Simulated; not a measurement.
# Cd2Cl2O2H2, r2SCAN: a self-consistent calculation at fixed positions

Program: an electronic-structure code (development build), plane waves with its own PAW datasets. The cell is disordered. It was generated, and needn't be a real material.

## Input

Lengths are in Å, energies in eV and positions fractional. Keys for the starting density, mixing and convergence are left out.

```yaml
crystal:
  lattice:
    - [3.861364, -1.132973, 0.660857]
    - [0.639951, 5.224156, -0.041812]
    - [-0.555713, -1.065911, 6.171431]
  atoms:
    - { symbol: Cd, position: [0.952978, 0.238431, 0.812214] }
    - { symbol: Cd, position: [0.468059, 0.936527, 0.444295] }
    - { symbol: Cl, position: [0.924698, 0.554149, 0.253414] }
    - { symbol: Cl, position: [0.495389, 0.630669, 0.995714] }
    - { symbol: O, position: [0.32844, 0.414188, 0.427118] }
    - { symbol: O, position: [0.126047, 0.057905, 0.147772] }
    - { symbol: H, position: [0.700243, 0.449556, 0.574109] }
    - { symbol: H, position: [0.546833, 0.251229, 0.143143] }
kpoints:
  mp_grid: { grid: [5, 4, 3], shift: [0.5, 0.0, 0.5] }
magnetization:
  spin_polarized: false
scf:
  occupations: { method: cold, width: 0.091 }
  lower_state_search: "off"
hamiltonian:
  pseudopotentials: { kind: paw }
  xc: r2scan
basis:
  ecutwfc: 500
```

## Result

- Free energy: -19861.8864 eV per cell, -2482.7358 eV per atom (its zero depends on the PAW datasets)
- Energy extrapolated to zero smearing: -19861.8879 eV per cell
- Valence electrons: 68
- k-points at the start of the run: 31
- Spin: not polarised

Electrons near each atom are the smooth valence density's integral over a sphere (radii in Å: Cd 1.40, Cl 1.28, O 0.95, H 0.66). The spheres may overlap, only waves up to 11 Å⁻¹ are summed, and the values aren't ionic charges.

| Atom | Electrons |
|---|---|
| Cd 1 | 18.41 |
| Cd 2 | 18.37 |
| Cl 3 | 6.10 |
| Cl 4 | 6.14 |
| O 5 | 5.31 |
| O 6 | 5.31 |
| H 7 | 0.42 |
| H 8 | 0.39 |

Long-wave Fourier components of the smooth valence density, as its integral over the cell times exp(-iG·r), in electrons:

| h k l | d, Å | Re | Im |
|---|---|---|---|
| 0 0 1 | 6.149 | -5.99 | -2.67 |
| 0 1 0 | 5.118 | 7.63 | -10.3 |
| 0 1 -1 | 4.312 | -24.5 | -5.47 |
| 1 0 0 | 4.006 | -0.61 | -3.84 |
| 0 1 1 | 3.640 | 5.92 | -8.72 |
| 1 0 1 | 3.513 | 10.6 | 18.1 |
| 1 -1 0 | 3.398 | -9.13 | 16.3 |
| 1 -1 1 | 3.253 | -2.01 | 1.96 |
| 1 0 -1 | 3.219 | 25.4 | -7.03 |
| 0 0 2 | 3.074 | 2.57 | 16.9 |
| 1 1 0 | 2.957 | -5.04 | -22.4 |
| 0 1 -2 | 2.859 | 0.43 | 11.6 |
| 1 -1 -1 | 2.757 | 25.2 | 2.61 |
| 1 1 -1 | 2.694 | 7.18 | -14.5 |

This state isn't known to be the ground state.
